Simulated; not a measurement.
# SNa2, HSE06: a self-consistent calculation at fixed positions

Program: an electronic-structure code (development build), plane waves with its own PAW datasets. The cell is a known structure type with other elements put in, then strained and with its atoms displaced. It was generated, and needn't be a real material.

## Input

Lengths are in Å, energies in eV and positions fractional. Keys for the starting density, mixing and convergence are left out.

```yaml
crystal:
  lattice:
    - [0.001226, 3.283817, 3.284042]
    - [3.277888, 0.002232, 3.283036]
    - [3.277678, 3.282601, 0.002442]
  atoms:
    - { symbol: S, position: [0.994808, 0.988881, 0.008615] }
    - { symbol: Na, position: [0.224717, 0.26722, 0.260932] }
    - { symbol: Na, position: [0.720821, 0.739509, 0.768425] }
kpoints:
  mp_grid: { grid: [3, 3, 3], shift: [0, 0, 0] }
magnetization:
  spin_polarized: false
scf:
  occupations: { method: fermi_dirac, width: 0.0156 }
hamiltonian:
  pseudopotentials: { kind: paw }
  xc: hse06
basis:
  ecutwfc: 420
```

## Result

The hybrid ran on the mesh above. Its free energy and density were then corrected to a 5×5×5 mesh, by adding the change that a PBE run showed between the two meshes.

- Free energy: -3879.1166 eV per cell, -1293.0389 eV per atom (its zero depends on the PAW datasets)
- Valence electrons: 24
- k-points at the start of the run: 14
- Spin: not polarised

Electrons near each atom are the smooth valence density's integral over a sphere (radii in Å: S 1.32, Na 1.40). The spheres may overlap, only waves up to 11 Å⁻¹ are summed, and the values aren't ionic charges.

| Atom | Electrons |
|---|---|
| S 1 | 5.33 |
| Na 2 | 8.30 |
| Na 3 | 8.30 |

Long-wave Fourier components of the smooth valence density, as its integral over the cell times exp(-iG·r), in electrons:

| h k l | d, Å | Re | Im |
|---|---|---|---|
| 1 1 1 | 3.790 | 4.92 | 0.25 |
| 1 0 0 | 3.788 | 3.65 | 0.09 |
| 0 1 0 | 3.787 | 2.57 | 0.30 |
| 0 0 1 | 3.787 | 4.16 | -0.24 |
| 1 1 0 | 3.282 | -10.5 | -1.73 |
| 1 0 1 | 3.282 | -10.6 | -1.16 |
| 0 1 1 | 3.277 | -10.6 | 1.61 |
| 2 1 1 | 2.322 | 12.8 | 2.77 |
| 0 1 -1 | 2.320 | 13.0 | 1.00 |
| 1 2 1 | 2.320 | 13.0 | 0.59 |
| 1 1 2 | 2.319 | 13.1 | -0.41 |
| 1 -1 0 | 2.319 | 12.9 | 2.19 |
| 1 0 -1 | 2.319 | 12.7 | 3.18 |
| 2 2 1 | 1.980 | -1.16 | -0.29 |

This state isn't known to be the ground state.
